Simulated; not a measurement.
# K2RhBr4, LDA: a self-consistent calculation at fixed positions

Program: an electronic-structure code (development build), plane waves with its own PAW datasets. The cell is a known structure type with other elements put in, then strained and with its atoms displaced. It was generated, and needn't be a real material.

## Input

Lengths are in Å, energies in eV and positions fractional. Keys for the starting density, mixing and convergence are left out.

```yaml
crystal:
  lattice:
    - [7.121941, 0.12195, 0.014021]
    - [0.12195, 7.011195, 0.142061]
    - [0.008284, 0.083936, 4.086736]
  atoms:
    - { symbol: K, position: [0.007271, 0.52616, 0.44569] }
    - { symbol: K, position: [0.503898, 0.003855, 0.513079] }
    - { symbol: Rh, position: [0.965862, 0.998544, 0.040221] }
    - { symbol: Br, position: [0.231849, 0.248154, 0.985808] }
    - { symbol: Br, position: [0.741614, 0.228966, 0.984181] }
    - { symbol: Br, position: [0.752862, 0.768821, 0.996828] }
    - { symbol: Br, position: [0.278672, 0.761494, 0.982809] }
kpoints:
  mp_grid: { grid: [3, 3, 5], shift: [0.5, 0.5, 0.0] }
magnetization:
  spin_polarized: false
scf:
  occupations: { method: methfessel_paxton, width: 0.0364 }
  lower_state_search: "off"
hamiltonian:
  pseudopotentials: { kind: paw }
  xc: lda
basis:
  ecutwfc: 420
```

## Result

- Free energy: -20052.5082 eV per cell, -2864.6440 eV per atom (its zero depends on the PAW datasets)
- Energy extrapolated to zero smearing: -20052.5076 eV per cell
- Valence electrons: 63
- k-points at the start of the run: 23
- Spin: not polarised

Electrons near each atom are the smooth valence density's integral over a sphere (radii in Å: K 1.40, Rh 1.40, Br 1.40). The spheres may overlap, only waves up to 11 Å⁻¹ are summed, and the values aren't ionic charges.

| Atom | Electrons |
|---|---|
| K 1 | 7.85 |
| K 2 | 7.89 |
| Rh 3 | 16.30 |
| Br 4 | 6.07 |
| Br 5 | 6.26 |
| Br 6 | 6.26 |
| Br 7 | 6.06 |

Long-wave Fourier components of the smooth valence density, as its integral over the cell times exp(-iG·r), in electrons:

| h k l | d, Å | Re | Im |
|---|---|---|---|
| 1 0 0 | 7.119 | 14.5 | 3.13 |
| 0 1 0 | 7.004 | 17.6 | 1.23 |
| 1 1 0 | 5.081 | -0.20 | 4.69 |
| 1 -1 0 | 4.909 | -0.08 | 4.07 |
| 0 0 1 | 4.084 | 17.7 | -3.47 |
| 0 1 1 | 3.592 | 13.1 | -1.12 |
| 2 0 0 | 3.559 | 7.83 | 4.50 |
| 1 0 1 | 3.547 | 12.1 | -2.72 |
| 1 0 -1 | 3.538 | 10.4 | 7.96 |
| 0 2 0 | 3.502 | 8.67 | -1.57 |
| 0 1 -1 | 3.467 | 11.7 | -0.13 |
| 1 1 1 | 3.233 | 21.8 | -0.16 |
| 2 1 0 | 3.218 | 6.97 | 5.91 |
| 1 2 0 | 3.186 | 11.3 | 1.15 |

This state isn't known to be the ground state.
